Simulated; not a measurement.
# F12Sb2MnS, r2SCAN: a self-consistent calculation at fixed positions

Program: an electronic-structure code (development build), plane waves with its own PAW datasets. The cell is a crystal's, with a point defect. It was generated, and needn't be a real material.

## Input

Lengths are in Å, energies in eV and positions fractional. Keys for the starting density, mixing and convergence are left out.

```yaml
crystal:
  lattice:
    - [5.301194, -0.022123, -0.048716]
    - [2.601164, 5.163878, -0.150527]
    - [0.04063, 2.615143, 9.091423]
  atoms:
    - { symbol: F, position: [0.955899, 0.194476, 0.572138] }
    - { symbol: F, position: [0.028514, 0.719544, 0.437856] }
    - { symbol: F, position: [0.997838, 0.235447, 0.887378] }
    - { symbol: F, position: [0.000114, 0.766424, 0.108032] }
    - { symbol: Sb, position: [0.283891, 0.981213, 0.794287] }
    - { symbol: Sb, position: [0.775493, 0.982152, 0.221228] }
    - { symbol: F, position: [0.517425, 0.76402, 0.901235] }
    - { symbol: F, position: [0.472365, 0.24401, 0.045854] }
    - { symbol: Mn, position: [0.468548, 0.507266, 0.502615] }
    - { symbol: F, position: [0.488018, 0.75133, 0.619365] }
    - { symbol: F, position: [0.546917, 0.234824, 0.352523] }
    - { symbol: F, position: [0.079203, 0.735346, 0.789112] }
    - { symbol: F, position: [0.028006, 0.175427, 0.237453] }
    - { symbol: F, position: [0.416207, 0.261713, 0.673101] }
    - { symbol: F, position: [0.564428, 0.774014, 0.294569] }
    - { symbol: S, position: [0.440794, 0.615356, 0.161352] }
kpoints:
  mp_grid: { grid: [4, 4, 2], shift: [0.0, 0.5, 0.0] }
magnetization:
  spin_polarized: false
scf:
  occupations: { method: fermi_dirac, width: 0.0162 }
  lower_state_search: "off"
hamiltonian:
  pseudopotentials: { kind: paw }
  xc: r2scan
basis:
  ecutwfc: 500
```

## Result

- Free energy: -27509.1833 eV per cell, -1719.3240 eV per atom (its zero depends on the PAW datasets)
- Energy extrapolated to zero smearing: -27509.1773 eV per cell
- Valence electrons: 135
- k-points at the start of the run: 16
- Spin: not polarised

Electrons near each atom are the smooth valence density's integral over a sphere (radii in Å: F 0.96, Sb 1.40, Mn 1.40, S 1.32). The spheres may overlap, only waves up to 11 Å⁻¹ are summed, and the values aren't ionic charges.

| Atom | Electrons |
|---|---|
| F 1 | 6.60 |
| F 2 | 6.66 |
| F 3 | 6.68 |
| F 4 | 6.78 |
| Sb 5 | 14.94 |
| Sb 6 | 13.31 |
| F 7 | 7.22 |
| F 8 | 6.66 |
| Mn 9 | 13.91 |
| F 10 | 6.67 |
| F 11 | 6.71 |
| F 12 | 6.64 |
| F 13 | 6.65 |
| F 14 | 6.69 |
| F 15 | 6.72 |
| S 16 | 4.97 |

Long-wave Fourier components of the smooth valence density, as its integral over the cell times exp(-iG·r), in electrons:

| h k l | d, Å | Re | Im |
|---|---|---|---|
| 0 0 1 | 9.153 | -7.01 | -3.49 |
| 0 1 0 | 5.008 | 13.7 | 6.62 |
| 0 1 1 | 4.952 | 16.5 | 0.16 |
| 1 0 0 | 4.710 | -15.4 | -7.05 |
| 1 1 0 | 4.661 | 17.9 | 1.73 |
| 0 0 2 | 4.576 | -13.3 | -0.24 |
| 1 0 -1 | 4.410 | -15.3 | 0.90 |
| 1 1 1 | 4.363 | 12.4 | -5.55 |
| 1 0 1 | 3.996 | 36.1 | -2.93 |
| 0 1 -1 | 3.989 | 15.4 | 3.12 |
| 1 1 -1 | 3.972 | -36.6 | -0.87 |
| 0 1 2 | 3.906 | -34.2 | -1.23 |
| 1 0 -2 | 3.501 | -11.6 | -2.27 |
| 1 1 2 | 3.472 | 22.2 | 0.96 |

This state isn't known to be the ground state.
